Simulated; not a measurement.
# TmS2Na, r2SCAN: a self-consistent calculation at fixed positions

Program: an electronic-structure code (development build), plane waves with its own PAW datasets. The cell is a slab in vacuum. It was generated, and needn't be a real material.

## Input

Lengths are in Å, energies in eV and positions fractional. Keys for the starting density, mixing and convergence are left out.

```yaml
crystal:
  lattice:
    - [7.116945, 0.0, 0.0]
    - [1.074432, -3.756335, 0.0]
    - [0.0, 0.0, 13.812008]
  atoms:
    - { symbol: Tm, position: [0.952975, 0.819196, 0.117533] }
    - { symbol: S, position: [0.684032, 0.44138, 0.148834] }
    - { symbol: S, position: [0.207128, 0.25899, 0.015418] }
    - { symbol: Na, position: [0.435374, 0.187394, 0.223244] }
kpoints:
  mp_grid: { grid: [3, 5, 1], shift: [0.5, 0.5, 0.0] }
magnetization:
  spin_polarized: false
scf:
  occupations: { method: gaussian, width: 0.0617 }
  lower_state_search: standard
hamiltonian:
  pseudopotentials: { kind: paw }
  xc: r2scan
basis:
  ecutwfc: 500
```

## Result

- Free energy: -16225.1992 eV per cell, -4056.2998 eV per atom (its zero depends on the PAW datasets)
- Energy extrapolated to zero smearing: -16225.1744 eV per cell
- Valence electrons: 44
- k-points at the start of the run: 8
- Spin: not polarised

Electrons near each atom are the smooth valence density's integral over a sphere (radii in Å: Tm 1.40, S 1.32, Na 1.40). The spheres may overlap, only waves up to 11 Å⁻¹ are summed, and the values aren't ionic charges.

| Atom | Electrons |
|---|---|
| Tm 1 | 20.71 |
| S 2 | 5.31 |
| S 3 | 5.05 |
| Na 4 | 8.25 |

Long-wave Fourier components of the smooth valence density, as its integral over the cell times exp(-iG·r), in electrons:

| h k l | d, Å | Re | Im |
|---|---|---|---|
| 0 0 1 | 13.812 | 27.5 | -28.8 |
| 0 0 2 | 6.906 | -2.12 | -29.7 |
| 1 0 0 | 6.843 | 11.5 | 2.73 |
| 1 0 1 | 6.131 | 17.6 | -2.62 |
| 1 0 -1 | 6.131 | 8.80 | 5.87 |
| 1 0 2 | 4.861 | 17.8 | -16.8 |
| 1 0 -2 | 4.861 | 2.50 | 12.0 |
| 0 0 3 | 4.604 | -15.3 | -11.3 |
| 1 0 3 | 3.820 | 1.86 | -27.6 |
| 1 0 -3 | 3.820 | -11.1 | 10.9 |
| 1 1 0 | 3.757 | -3.66 | 18.8 |
| 0 1 0 | 3.756 | 6.32 | 4.13 |
| 1 1 1 | 3.626 | 13.2 | 12.9 |
| 1 1 -1 | 3.626 | -15.2 | 9.42 |

This state isn't known to be the ground state.
